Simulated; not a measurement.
# I4Sb2Rb2, r2SCAN: a self-consistent calculation at fixed positions

Program: an electronic-structure code (development build), plane waves with its own PAW datasets. The cell is a known structure type with other elements put in, at an estimated volume. It was generated, and needn't be a real material.

## Input

Lengths are in Å, energies in eV and positions fractional. Keys for the starting density, mixing and convergence are left out.

```yaml
crystal:
  lattice:
    - [0.0, 5.175493, 5.175493]
    - [5.175493, 0.0, 5.175493]
    - [5.175493, 5.175493, 0.0]
  atoms:
    - { symbol: I, position: [0.125, 0.125, 0.125] }
    - { symbol: I, position: [0.625, 0.125, 0.125] }
    - { symbol: I, position: [0.125, 0.125, 0.625] }
    - { symbol: I, position: [0.125, 0.625, 0.125] }
    - { symbol: Sb, position: [0.0, 0.0, 0.0] }
    - { symbol: Sb, position: [0.25, 0.25, 0.25] }
    - { symbol: Rb, position: [0.5, 0.5, 0.5] }
    - { symbol: Rb, position: [0.75, 0.75, 0.75] }
kpoints:
  mp_grid: { grid: [3, 3, 3], shift: [0.0, 0.0, 0.0] }
magnetization:
  spin_polarized: false
scf:
  occupations: { method: fermi_dirac, width: 0.0153 }
  lower_state_search: "off"
hamiltonian:
  pseudopotentials: { kind: paw }
  xc: r2scan
basis:
  ecutwfc: 500
```

## Result

- Free energy: -49637.4851 eV per cell, -6204.6856 eV per atom (its zero depends on the PAW datasets)
- Energy extrapolated to zero smearing: -49637.4801 eV per cell
- Valence electrons: 116
- k-points at the start of the run: 4
- Spin: not polarised

Electrons near each atom are the smooth valence density's integral over a sphere (radii in Å: I 1.40, Sb 1.40, Rb 1.40). The spheres may overlap, only waves up to 11 Å⁻¹ are summed, and the values aren't ionic charges.

| Atom | Electrons |
|---|---|
| I 1 | 15.82 |
| I 2 | 15.82 |
| I 3 | 15.82 |
| I 4 | 15.82 |
| Sb 5 | 14.89 |
| Sb 6 | 14.89 |
| Rb 7 | 7.44 |
| Rb 8 | 7.44 |

Long-wave Fourier components of the smooth valence density, as its integral over the cell times exp(-iG·r), in electrons:

| h k l | d, Å | Re | Im |
|---|---|---|---|
| 0 0 1 | 5.976 | 26.5 | -26.5 |
| 0 1 0 | 5.976 | 26.5 | -26.5 |
| 1 0 0 | 5.976 | 26.5 | -26.5 |
| 1 1 1 | 5.976 | 26.5 | 26.5 |
| 0 1 -1 | 3.660 | 30.8 | 0.00 |
| 1 0 -1 | 3.660 | 30.8 | 0.00 |
| 1 1 2 | 3.660 | 30.8 | 0.00 |
| 1 -1 0 | 3.660 | 30.8 | 0.00 |
| 1 2 1 | 3.660 | 30.8 | 0.00 |
| 2 1 1 | 3.660 | 30.8 | 0.00 |
| 0 1 2 | 3.121 | -9.91 | -9.91 |
| 0 2 1 | 3.121 | -9.91 | -9.91 |
| 1 0 2 | 3.121 | -9.91 | -9.91 |
| 1 1 -1 | 3.121 | -9.91 | 9.91 |

This state isn't known to be the ground state.
